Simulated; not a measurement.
# Pt2C2Yb, PBE with spin-orbit coupling: a self-consistent calculation at fixed positions

Program: an electronic-structure code (development build), plane waves with its own PAW datasets. The cell is a known structure type with other elements put in, at an estimated volume. It was generated, and needn't be a real material.

## Input

Lengths are in Å, energies in eV and positions fractional. Keys for the starting density, mixing and convergence are left out.

```yaml
crystal:
  lattice:
    - [0.0, 3.810807, 0.0]
    - [3.810807, 0.0, 0.0]
    - [1.905404, 1.905404, -4.580392]
  atoms:
    - { symbol: Pt, position: [0.75, 0.25, 0.5] }
    - { symbol: Pt, position: [0.25, 0.75, 0.5] }
    - { symbol: C, position: [0.375, 0.375, 0.25] }
    - { symbol: C, position: [0.625, 0.625, 0.75] }
    - { symbol: Yb, position: [0.0, 0.0, 0.0], spin: 1, spin_axis: [0.35855, 0.35855, -0.86191] }
kpoints:
  mp_grid: { grid: [5, 5, 4], shift: [0.0, 0.0, 0.5] }
magnetization:
  noncollinear: true
  spin_orbit: true
scf:
  occupations: { method: fermi_dirac, width: 0.0415 }
hamiltonian:
  pseudopotentials: { kind: paw_fr }
  xc: pbe
basis:
  ecutwfc: 420
```

## Result

- Free energy: -39424.5752 eV per cell, -7884.9150 eV per atom (its zero depends on the PAW datasets)
- Energy extrapolated to zero smearing: -39424.5536 eV per cell
- Valence electrons: 68
- k-points at the start of the run: 30
- Spin: spinor wavefunctions, with every site's spin moment under 0.01 μB

Electrons near each atom are the smooth valence density's integral over a sphere (radii in Å: Pt 1.40, C 1.06, Yb 1.40). The spheres may overlap, only waves up to 11 Å⁻¹ are summed, and the values aren't ionic charges.

| Atom | Electrons |
|---|---|
| Pt 1 | 17.40 |
| Pt 2 | 17.40 |
| C 3 | 3.58 |
| C 4 | 3.58 |
| Yb 5 | 22.14 |

Long-wave Fourier components of the smooth valence density, as its integral over the cell times exp(-iG·r), in electrons:

| h k l | d, Å | Re | Im |
|---|---|---|---|
| 0 0 1 | 4.580 | -8.56 | 0.00 |
| 0 1 1 | 3.518 | 14.1 | 0.00 |
| 1 0 1 | 3.518 | 14.1 | 0.00 |
| 0 1 0 | 3.518 | 14.1 | 0.00 |
| 1 0 0 | 3.518 | 14.1 | 0.00 |
| 1 -1 0 | 2.695 | -0.14 | 0.00 |
| 1 1 1 | 2.695 | -0.14 | 0.00 |
| 0 1 2 | 2.383 | 16.2 | 0.00 |
| 1 0 2 | 2.383 | 16.2 | 0.00 |
| 0 1 -1 | 2.383 | 16.2 | 0.00 |
| 1 0 -1 | 2.383 | 16.2 | 0.00 |
| 1 1 2 | 2.322 | 29.9 | 0.00 |
| 1 -1 1 | 2.322 | 29.8 | 0.00 |
| 1 -1 -1 | 2.322 | 29.8 | 0.00 |

This state isn't known to be the ground state.
